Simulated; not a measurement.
# O2Be2, PBE: a self-consistent calculation at fixed positions

Program: an electronic-structure code (development build), plane waves with its own PAW datasets. The cell is a crystal's, with a point defect. It was generated, and needn't be a real material.

## Input

Lengths are in Å, energies in eV and positions fractional. Keys for the starting density, mixing and convergence are left out.

```yaml
crystal:
  lattice:
    - [2.674272, -0.018044, 0.019719]
    - [-1.352762, 2.31551, -0.009606]
    - [0.032001, 0.000474, 4.308852]
  atoms:
    - { symbol: O, position: [0.3409, 0.680421, 0.003004] }
    - { symbol: Be, position: [0.632768, 0.306116, 0.517191] }
    - { symbol: Be, position: [0.378661, 0.693191, 0.427918] }
    - { symbol: O, position: [0.600584, 0.256527, 0.895676] }
kpoints:
  mp_grid: { grid: [8, 8, 4], shift: [0.0, 0.0, 0.5] }
magnetization:
  spin_polarized: false
scf:
  occupations: { method: fermi_dirac }
  lower_state_search: "off"
hamiltonian:
  pseudopotentials: { kind: paw }
  xc: pbe
basis:
  ecutwfc: 420
```

## Result

- Free energy: -1305.9594 eV per cell, -326.4898 eV per atom (its zero depends on the PAW datasets)
- Energy extrapolated to zero smearing: -1305.9398 eV per cell
- Valence electrons: 16
- k-points at the start of the run: 128
- Spin: not polarised

Electrons near each atom are the smooth valence density's integral over a sphere (radii in Å: O 0.95, Be 1.31). The spheres may overlap, only waves up to 11 Å⁻¹ are summed, and the values aren't ionic charges.

| Atom | Electrons |
|---|---|
| O 1 | 5.77 |
| Be 2 | 3.52 |
| Be 3 | 3.03 |
| O 4 | 5.82 |

Long-wave Fourier components of the smooth valence density, as its integral over the cell times exp(-iG·r), in electrons:

| h k l | d, Å | Re | Im |
|---|---|---|---|
| 0 0 1 | 4.309 | 6.77 | 2.57 |
| 1 -1 0 | 2.327 | -4.00 | 0.03 |
| 0 1 0 | 2.306 | -1.87 | -0.38 |
| 1 0 0 | 2.300 | -4.90 | -0.81 |
| 0 0 2 | 2.154 | 4.38 | 3.09 |
| 1 -1 1 | 2.058 | -1.24 | -0.40 |
| 1 0 1 | 2.040 | -4.51 | -2.55 |
| 1 -1 -1 | 2.037 | -4.45 | 1.56 |
| 0 1 1 | 2.034 | 0.56 | 0.30 |
| 0 1 -1 | 2.033 | -3.46 | 0.43 |
| 1 0 -1 | 2.018 | -2.22 | 0.29 |
| 1 -1 2 | 1.591 | 0.47 | 0.29 |
| 1 0 2 | 1.583 | -2.58 | -2.77 |
| 0 1 2 | 1.575 | 1.18 | 1.23 |

This state isn't known to be the ground state.
